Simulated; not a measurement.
# GdB6, PBE +U: a self-consistent calculation at fixed positions

Program: an electronic-structure code (development build), plane waves with its own PAW datasets. The cell is strained, with displaced atoms. It was generated, and needn't be a real material.

## Input

Lengths are in Å, energies in eV and positions fractional. Keys for the starting density, mixing and convergence are left out.

```yaml
crystal:
  lattice:
    - [4.106018, -0.075638, -0.017103]
    - [-0.075638, 4.082348, -0.118679]
    - [-0.017103, -0.118679, 4.194369]
  atoms:
    - { symbol: Gd, position: [0.995925, 0.004625, 0.998895] }
    - { symbol: B, position: [0.20586, 0.49701, 0.498662] }
    - { symbol: B, position: [0.500876, 0.205461, 0.499801] }
    - { symbol: B, position: [0.799113, 0.499543, 0.496239] }
    - { symbol: B, position: [0.505302, 0.785433, 0.50701] }
    - { symbol: B, position: [0.4948, 0.503221, 0.206907] }
    - { symbol: B, position: [0.4985, 0.501903, 0.788297] }
kpoints:
  mp_grid: { grid: [5, 5, 4], shift: [0.0, 0.5, 0.5] }
magnetization:
  spin_polarized: true
scf:
  occupations: { method: fermi_dirac }
hamiltonian:
  pseudopotentials: { kind: paw }
  xc: pbe
  hubbard:
    projectors: all-electron-ortho-atomic
    sites: [{ species: Gd, l: f, u: 6.21, j: 0.73 }]
basis:
  ecutwfc: 420
```

## Result

- Free energy: -10270.1172 eV per cell, -1467.1596 eV per atom (its zero depends on the PAW datasets)
- Energy extrapolated to zero smearing: -10270.1026 eV per cell
- Valence electrons: 36
- k-points at the start of the run: 50
- Spin: collinear
- Total spin moment of the cell: about 7.1 μB

Electrons near each atom are the smooth valence density's integral over a sphere (radii in Å: Gd 1.40, B 1.15). The spheres may overlap, only waves up to 11 Å⁻¹ are summed, and the values aren't ionic charges. The spin moments are the program's own, from other spheres that don't overlap.

| Atom | Electrons | Spin moment, μB |
|---|---|---|
| Gd 1 | 15.56 | 7.02 |
| B 2 | 3.75 | 0.00 |
| B 3 | 3.68 | 0.00 |
| B 4 | 3.70 | 0.00 |
| B 5 | 3.78 | 0.00 |
| B 6 | 3.61 | 0.00 |
| B 7 | 3.68 | 0.00 |

Eigenvalues of the Hubbard occupation matrices (spin up; spin down):

- Gd 1 4f: 1.00 1.00 1.00 1.00 1.00 1.00 1.00; 0.00 0.01 0.01 0.01 0.01 0.01 0.01

Long-wave Fourier components of the smooth valence density, as its integral over the cell times exp(-iG·r), in electrons:

| h k l | d, Å | Re | Im |
|---|---|---|---|
| 0 0 1 | 4.189 | 5.80 | 0.13 |
| 1 0 0 | 4.104 | 5.91 | 0.31 |
| 0 1 0 | 4.075 | 5.75 | -0.32 |
| 0 1 -1 | 3.009 | 11.9 | -0.41 |
| 1 -1 0 | 2.947 | 11.5 | 0.74 |
| 1 0 -1 | 2.946 | 11.5 | 0.23 |
| 1 0 1 | 2.917 | 11.3 | 0.18 |
| 0 1 1 | 2.840 | 11.1 | -0.16 |
| 1 1 0 | 2.839 | 10.9 | -0.03 |
| 1 -1 1 | 2.451 | 10.1 | 0.50 |
| 1 1 -1 | 2.403 | 9.84 | -0.09 |
| 1 -1 -1 | 2.372 | 9.61 | 0.34 |
| 1 1 1 | 2.301 | 9.23 | 0.05 |
| 0 0 2 | 2.095 | 8.48 | 0.04 |

This state isn't known to be the ground state.
